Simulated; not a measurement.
# YGe2Rh2, LDA: a self-consistent calculation at fixed positions

Program: an electronic-structure code (development build), plane waves with its own PAW datasets. The cell is strained, with displaced atoms. It was generated, and needn't be a real material.

## Input

Lengths are in Å, energies in eV and positions fractional. Keys for the starting density, mixing and convergence are left out.

```yaml
crystal:
  lattice:
    - [0.007374, 4.200862, -0.014387]
    - [4.074611, 0.007374, -0.017635]
    - [2.062927, 2.122013, -5.199875]
  atoms:
    - { symbol: "Y", position: [0.919222, 0.975678, 0.038656] }
    - { symbol: Ge, position: [0.400097, 0.397376, 0.235039] }
    - { symbol: Ge, position: [0.600802, 0.666992, 0.729911] }
    - { symbol: Rh, position: [0.755164, 0.255619, 0.505234] }
    - { symbol: Rh, position: [0.215128, 0.775727, 0.521197] }
kpoints:
  mp_grid: { grid: [5, 5, 4], shift: [0.0, 0.5, 0.0] }
magnetization:
  spin_polarized: false
scf:
  occupations: { method: fermi_dirac, width: 0.0359 }
  lower_state_search: "off"
hamiltonian:
  pseudopotentials: { kind: paw }
  xc: lda
basis:
  ecutwfc: 420
```

## Result

- Free energy: -24738.2335 eV per cell, -4947.6467 eV per atom (its zero depends on the PAW datasets)
- Energy extrapolated to zero smearing: -24738.2255 eV per cell
- Valence electrons: 73
- k-points at the start of the run: 51
- Spin: not polarised

Electrons near each atom are the smooth valence density's integral over a sphere (radii in Å: Y 1.40, Ge 1.40, Rh 1.40). The spheres may overlap, only waves up to 11 Å⁻¹ are summed, and the values aren't ionic charges.

| Atom | Electrons |
|---|---|
| Y 1 | 8.81 |
| Ge 2 | 13.34 |
| Ge 3 | 13.64 |
| Rh 4 | 16.55 |
| Rh 5 | 16.47 |

Long-wave Fourier components of the smooth valence density, as its integral over the cell times exp(-iG·r), in electrons:

| h k l | d, Å | Re | Im |
|---|---|---|---|
| 0 0 1 | 5.184 | -21.2 | 0.37 |
| 1 0 1 | 3.903 | -8.03 | 0.45 |
| 1 0 0 | 3.884 | -8.68 | 3.66 |
| 0 1 1 | 3.803 | -12.3 | 1.44 |
| 0 1 0 | 3.781 | -6.01 | 3.74 |
| 1 1 1 | 2.930 | 2.54 | 2.10 |
| 1 -1 0 | 2.920 | 2.73 | 1.52 |
| 1 0 2 | 2.678 | 19.6 | 3.30 |
| 1 0 -1 | 2.660 | 10.7 | 1.26 |
| 0 1 2 | 2.647 | 19.5 | -2.04 |
| 0 1 -1 | 2.624 | 16.7 | -2.46 |
| 0 0 2 | 2.592 | 4.68 | -9.00 |
| 1 1 2 | 2.563 | 20.1 | -2.43 |
| 1 -1 -1 | 2.545 | 24.0 | 7.48 |

This state isn't known to be the ground state.
